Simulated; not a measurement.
# AuSr2Bi4, a composed functional: a self-consistent calculation at fixed positions

Program: an electronic-structure code (development build), plane waves with its own PAW datasets. The cell is a crystal's, with a point defect. It was generated, and needn't be a real material.

## Input

Lengths are in Å, energies in eV and positions fractional. Keys for the starting density, mixing and convergence are left out.

```yaml
crystal:
  lattice:
    - [-0.037872, 4.675463, -0.040829]
    - [4.75254, -0.037872, 0.071725]
    - [2.17622, 2.421894, -11.556499]
  atoms:
    - { symbol: Au, position: [0.254103, 0.749158, 0.496397] }
    - { symbol: Sr, position: [0.111813, 0.095301, 0.770113] }
    - { symbol: Sr, position: [0.859904, 0.887141, 0.237761] }
    - { symbol: Bi, position: [0.334956, 0.312835, 0.345463] }
    - { symbol: Bi, position: [0.669807, 0.668472, 0.65618] }
    - { symbol: Bi, position: [0.506773, 0.993465, 0.992792] }
    - { symbol: Bi, position: [0.001296, 0.477014, 0.995379] }
kpoints:
  mp_grid: { grid: [4, 4, 2], shift: [0.0, 0.5, 0.5] }
magnetization:
  spin_polarized: false
scf:
  occupations: { method: gaussian, width: 0.0331 }
  lower_state_search: "off"
hamiltonian:
  pseudopotentials: { kind: paw }
  xc: { exchange: rpw86, correlation: lyp }
basis:
  ecutwfc: 420
```

## Result

- Free energy: -70245.1033 eV per cell, -10035.0148 eV per atom (its zero depends on the PAW datasets)
- Energy extrapolated to zero smearing: -70245.1019 eV per cell
- Valence electrons: 99
- k-points at the start of the run: 16
- Spin: not polarised

Electrons near each atom are the smooth valence density's integral over a sphere (radii in Å: Au 1.40, Sr 1.40, Bi 1.40). The spheres may overlap, only waves up to 11 Å⁻¹ are summed, and the values aren't ionic charges.

| Atom | Electrons |
|---|---|
| Au 1 | 17.73 |
| Sr 2 | 8.02 |
| Sr 3 | 8.00 |
| Bi 4 | 12.85 |
| Bi 5 | 12.83 |
| Bi 6 | 12.88 |
| Bi 7 | 12.86 |

Long-wave Fourier components of the smooth valence density, as its integral over the cell times exp(-iG·r), in electrons:

| h k l | d, Å | Re | Im |
|---|---|---|---|
| 0 0 1 | 11.567 | -3.98 | 0.68 |
| 0 0 2 | 5.783 | 17.0 | 3.42 |
| 0 1 0 | 4.681 | 0.97 | 14.1 |
| 0 1 1 | 4.626 | -1.35 | -16.5 |
| 1 0 1 | 4.597 | 0.64 | 16.3 |
| 1 0 0 | 4.567 | -2.05 | -13.8 |
| 0 1 -1 | 4.101 | 13.9 | -15.0 |
| 1 0 2 | 4.028 | 13.9 | -15.1 |
| 0 1 2 | 3.990 | 11.8 | 14.5 |
| 1 0 -1 | 3.967 | 13.3 | 13.7 |
| 0 0 3 | 3.856 | 21.4 | 1.19 |
| 0 1 -2 | 3.366 | -20.6 | 9.85 |
| 1 -1 0 | 3.358 | -2.75 | 1.56 |
| 1 0 3 | 3.317 | -21.3 | 12.8 |

This state isn't known to be the ground state.
